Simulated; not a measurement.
# LaPt2In, r2SCAN: a self-consistent calculation at fixed positions

Program: an electronic-structure code (development build), plane waves with its own PAW datasets. The cell is a known structure type with other elements put in, then strained and with its atoms displaced. It was generated, and needn't be a real material.

## Input

Lengths are in Å, energies in eV and positions fractional. Keys for the starting density, mixing and convergence are left out.

```yaml
crystal:
  lattice:
    - [-0.013325, 3.445334, 3.42511]
    - [3.447152, -0.010251, 3.422036]
    - [3.443872, 3.438979, -0.00697]
  atoms:
    - { symbol: La, position: [0.474989, 0.455647, 0.52845] }
    - { symbol: Pt, position: [0.179036, 0.279419, 0.287533] }
    - { symbol: Pt, position: [0.747539, 0.698597, 0.819732] }
    - { symbol: In, position: [0.977008, 0.939652, 0.023128] }
kpoints:
  mp_grid: { grid: [5, 5, 5], shift: [0.5, 0.5, 0.5] }
magnetization:
  spin_polarized: false
scf:
  occupations: { method: fermi_dirac, width: 0.0475 }
  lower_state_search: "off"
hamiltonian:
  pseudopotentials: { kind: paw }
  xc: r2scan
basis:
  ecutwfc: 500
```

## Result

- Free energy: -36953.1519 eV per cell, -9238.2880 eV per atom (its zero depends on the PAW datasets)
- Energy extrapolated to zero smearing: -36953.1460 eV per cell
- Valence electrons: 60
- k-points at the start of the run: 63
- Spin: not polarised

Electrons near each atom are the smooth valence density's integral over a sphere (radii in Å: La 1.40, Pt 1.40, In 1.40). The spheres may overlap, only waves up to 11 Å⁻¹ are summed, and the values aren't ionic charges.

| Atom | Electrons |
|---|---|
| La 1 | 8.42 |
| Pt 2 | 17.12 |
| Pt 3 | 17.10 |
| In 4 | 11.56 |

Long-wave Fourier components of the smooth valence density, as its integral over the cell times exp(-iG·r), in electrons:

| h k l | d, Å | Re | Im |
|---|---|---|---|
| 1 0 0 | 3.983 | 8.89 | 1.72 |
| 0 1 0 | 3.979 | -3.87 | 1.32 |
| 0 0 1 | 3.974 | 5.88 | -1.19 |
| 1 1 1 | 3.963 | 1.17 | 1.95 |
| 0 1 1 | 3.452 | -10.2 | 8.96 |
| 1 0 1 | 3.447 | -9.79 | 2.38 |
| 1 1 0 | 3.427 | -11.6 | -0.90 |
| 1 -1 0 | 2.445 | 23.9 | 0.79 |
| 1 0 -1 | 2.436 | 22.7 | 11.8 |
| 1 1 2 | 2.433 | 24.4 | -4.67 |
| 0 1 -1 | 2.432 | 22.5 | 10.6 |
| 2 1 1 | 2.429 | 23.9 | 7.22 |
| 1 2 1 | 2.429 | 23.6 | 5.98 |
| 1 -1 -1 | 2.084 | -0.91 | -2.90 |

This state isn't known to be the ground state.
